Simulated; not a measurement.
# Os2Cl6, r2SCAN: a self-consistent calculation at fixed positions

Program: an electronic-structure code (development build), plane waves with its own PAW datasets. The cell is a known structure type with other elements put in, at an estimated volume. It was generated, and needn't be a real material.

## Input

Lengths are in Å, energies in eV and positions fractional. Keys for the starting density, mixing and convergence are left out.

```yaml
crystal:
  lattice:
    - [0.0, -3.328727, 4.963103]
    - [2.633762, -2.03561, -4.963103]
    - [6.779794, 0.0, 0.0]
  atoms:
    - { symbol: Os, position: [0.6667, 0.3334, 0.9999] }
    - { symbol: Os, position: [0.3333, 0.6666, 0.0001] }
    - { symbol: Cl, position: [0.59, 0.513, 0.231] }
    - { symbol: Cl, position: [0.256, 0.846, 0.231] }
    - { symbol: Cl, position: [0.923, 0.179, 0.231] }
    - { symbol: Cl, position: [0.41, 0.487, 0.769] }
    - { symbol: Cl, position: [0.744, 0.154, 0.769] }
    - { symbol: Cl, position: [0.077, 0.821, 0.769] }
kpoints:
  mp_grid: { grid: [4, 4, 3], shift: [0.0, 0.0, 0.5] }
magnetization:
  spin_polarized: false
scf:
  occupations: { method: fermi_dirac }
  lower_state_search: "off"
hamiltonian:
  pseudopotentials: { kind: paw }
  xc: r2scan
basis:
  ecutwfc: 500
```

## Result

- Free energy: -29300.1589 eV per cell, -3662.5199 eV per atom (its zero depends on the PAW datasets)
- Energy extrapolated to zero smearing: -29300.0204 eV per cell
- Valence electrons: 74
- k-points at the start of the run: 26
- Spin: not polarised

Electrons near each atom are the smooth valence density's integral over a sphere (radii in Å: Os 1.40, Cl 1.28). The spheres may overlap, only waves up to 11 Å⁻¹ are summed, and the values aren't ionic charges.

| Atom | Electrons |
|---|---|
| Os 1 | 14.76 |
| Os 2 | 14.76 |
| Cl 3 | 6.27 |
| Cl 4 | 6.27 |
| Cl 5 | 6.27 |
| Cl 6 | 6.27 |
| Cl 7 | 6.27 |
| Cl 8 | 6.27 |

Long-wave Fourier components of the smooth valence density, as its integral over the cell times exp(-iG·r), in electrons:

| h k l | d, Å | Re | Im |
|---|---|---|---|
| 0 0 1 | 5.836 | 31.1 | 0.00 |
| 1 0 0 | 4.963 | -12.6 | 0.00 |
| 0 1 1 | 4.963 | -12.6 | 0.00 |
| 1 -1 0 | 4.963 | -12.6 | 0.00 |
| 1 0 1 | 4.455 | -12.0 | 0.00 |
| 1 -1 -1 | 4.455 | -12.0 | 0.00 |
| 0 1 0 | 4.455 | -12.0 | 0.00 |
| 0 1 2 | 3.342 | -9.85 | 0.00 |
| 1 0 -1 | 3.342 | -9.85 | 0.00 |
| 1 -1 1 | 3.342 | -9.85 | 0.00 |
| 1 1 1 | 2.988 | 7.73 | 0.00 |
| 2 -1 0 | 2.988 | 7.73 | 0.00 |
| 1 -2 -1 | 2.988 | 7.73 | 0.00 |
| 0 0 2 | 2.918 | -1.66 | 0.00 |

This state isn't known to be the ground state.
